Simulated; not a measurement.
# Mg3Tb3Ga3, PBE: a self-consistent calculation at fixed positions

Program: an electronic-structure code (development build), plane waves with its own PAW datasets. The cell is disordered. It was generated, and needn't be a real material.

## Input

Lengths are in Å, energies in eV and positions fractional. Keys for the starting density, mixing and convergence are left out.

```yaml
crystal:
  lattice:
    - [5.562628, -0.636151, -0.69879]
    - [-0.409139, 5.748777, 2.095841]
    - [-0.463853, -0.603147, 6.775226]
  atoms:
    - { symbol: Mg, position: [0.290497, 0.084821, 0.002967] }
    - { symbol: Mg, position: [0.376356, 0.834114, 0.398449] }
    - { symbol: Mg, position: [0.235439, 0.377324, 0.621705] }
    - { symbol: Tb, position: [0.639034, 0.71731, 0.829616] }
    - { symbol: Tb, position: [0.653953, 0.329398, 0.324485] }
    - { symbol: Tb, position: [0.153976, 0.549816, 0.083784] }
    - { symbol: Ga, position: [0.946408, 0.683873, 0.535097] }
    - { symbol: Ga, position: [0.644924, 0.212872, 0.771033] }
    - { symbol: Ga, position: [0.010146, 0.061905, 0.280741] }
kpoints:
  mp_grid: { grid: [4, 3, 3], shift: [0.5, 0.0, 0.0] }
magnetization:
  spin_polarized: false
scf:
  occupations: { method: fermi_dirac }
  lower_state_search: "off"
hamiltonian:
  pseudopotentials: { kind: paw }
  xc: pbe
basis:
  ecutwfc: 420
```

## Result

- Free energy: -46935.8592 eV per cell, -5215.0955 eV per atom (its zero depends on the PAW datasets)
- Energy extrapolated to zero smearing: -46934.6189 eV per cell
- Valence electrons: 126
- k-points at the start of the run: 18
- Spin: not polarised

Electrons near each atom are the smooth valence density's integral over a sphere (radii in Å: Mg 1.40, Tb 1.40, Ga 1.40). The spheres may overlap, only waves up to 11 Å⁻¹ are summed, and the values aren't ionic charges.

| Atom | Electrons |
|---|---|
| Mg 1 | 9.11 |
| Mg 2 | 9.12 |
| Mg 3 | 9.04 |
| Tb 4 | 16.90 |
| Tb 5 | 16.91 |
| Tb 6 | 16.94 |
| Ga 7 | 12.05 |
| Ga 8 | 11.93 |
| Ga 9 | 12.04 |

Long-wave Fourier components of the smooth valence density, as its integral over the cell times exp(-iG·r), in electrons:

| h k l | d, Å | Re | Im |
|---|---|---|---|
| 0 0 1 | 6.524 | -2.16 | -5.24 |
| 0 1 0 | 5.828 | -12.0 | -1.50 |
| 1 0 0 | 5.464 | -2.66 | 1.03 |
| 0 1 1 | 4.954 | -9.86 | -3.56 |
| 1 0 -1 | 4.490 | 8.66 | 5.78 |
| 1 -1 0 | 4.389 | -6.29 | -8.36 |
| 1 -1 -1 | 4.233 | 7.78 | 0.52 |
| 1 0 1 | 3.941 | -16.7 | -24.8 |
| 0 1 -1 | 3.918 | 9.30 | 4.56 |
| 1 1 0 | 3.677 | 0.27 | 6.59 |
| 1 1 1 | 3.285 | -14.6 | -27.6 |
| 0 0 2 | 3.262 | -7.53 | 10.9 |
| 1 -1 1 | 3.244 | -3.54 | 18.9 |
| 0 1 2 | 3.177 | -9.42 | 36.6 |

This state isn't known to be the ground state.
